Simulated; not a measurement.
# CsF6Nb, PBE: a self-consistent calculation at fixed positions

Program: an electronic-structure code (development build), plane waves with its own PAW datasets. The cell is strained, with displaced atoms. It was generated, and needn't be a real material.

## Input

Lengths are in Å, energies in eV and positions fractional. Keys for the starting density, mixing and convergence are left out.

```yaml
crystal:
  lattice:
    - [4.034496, 2.192606, 2.818523]
    - [-4.147531, 2.415385, 2.795992]
    - [0.136415, -4.601233, 2.801616]
  atoms:
    - { symbol: Cs, position: [0.001111, 0.989132, 0.003485] }
    - { symbol: F, position: [0.201215, 0.584088, 0.308963] }
    - { symbol: F, position: [0.311955, 0.199076, 0.586393] }
    - { symbol: F, position: [0.582081, 0.296125, 0.207503] }
    - { symbol: F, position: [0.790327, 0.420833, 0.692601] }
    - { symbol: F, position: [0.692968, 0.787758, 0.417995] }
    - { symbol: F, position: [0.419635, 0.694827, 0.793274] }
    - { symbol: Nb, position: [0.500152, 0.49811, 0.498017] }
kpoints:
  mp_grid: { grid: [4, 4, 4], shift: [0.0, 0.0, 0.0] }
magnetization:
  spin_polarized: false
scf:
  occupations: { method: fermi_dirac }
  lower_state_search: "off"
hamiltonian:
  pseudopotentials: { kind: paw }
  xc: pbe
basis:
  ecutwfc: 420
```

## Result

- Free energy: -15082.0480 eV per cell, -1885.2560 eV per atom (its zero depends on the PAW datasets)
- Energy extrapolated to zero smearing: -15082.0480 eV per cell
- Valence electrons: 64
- k-points at the start of the run: 36
- Spin: not polarised

Electrons near each atom are the smooth valence density's integral over a sphere (radii in Å: Cs 1.40, F 0.96, Nb 1.40). The spheres may overlap, only waves up to 11 Å⁻¹ are summed, and the values aren't ionic charges.

| Atom | Electrons |
|---|---|
| Cs 1 | 6.68 |
| F 2 | 6.68 |
| F 3 | 6.69 |
| F 4 | 6.72 |
| F 5 | 6.70 |
| F 6 | 6.71 |
| F 7 | 6.72 |
| Nb 8 | 12.00 |

Long-wave Fourier components of the smooth valence density, as its integral over the cell times exp(-iG·r), in electrons:

| h k l | d, Å | Re | Im |
|---|---|---|---|
| 0 1 0 | 5.464 | -15.7 | 0.50 |
| 1 0 0 | 5.335 | -16.3 | 0.17 |
| 0 0 1 | 5.330 | -16.3 | -0.07 |
| 0 1 -1 | 4.105 | 12.8 | 0.28 |
| 1 -1 0 | 4.086 | 11.8 | -1.32 |
| 1 0 -1 | 3.916 | 12.0 | 0.32 |
| 1 0 1 | 3.640 | 12.2 | -0.59 |
| 1 1 0 | 3.595 | 11.4 | 0.26 |
| 0 1 1 | 3.579 | 11.9 | -0.03 |
| 1 -1 1 | 3.318 | -8.89 | 0.79 |
| 1 1 -1 | 3.193 | -9.65 | 0.40 |
| 1 -1 -1 | 3.173 | -9.14 | -0.05 |
| 1 1 1 | 2.805 | 22.7 | 0.31 |
| 0 2 0 | 2.732 | -3.42 | -0.91 |

This state isn't known to be the ground state.
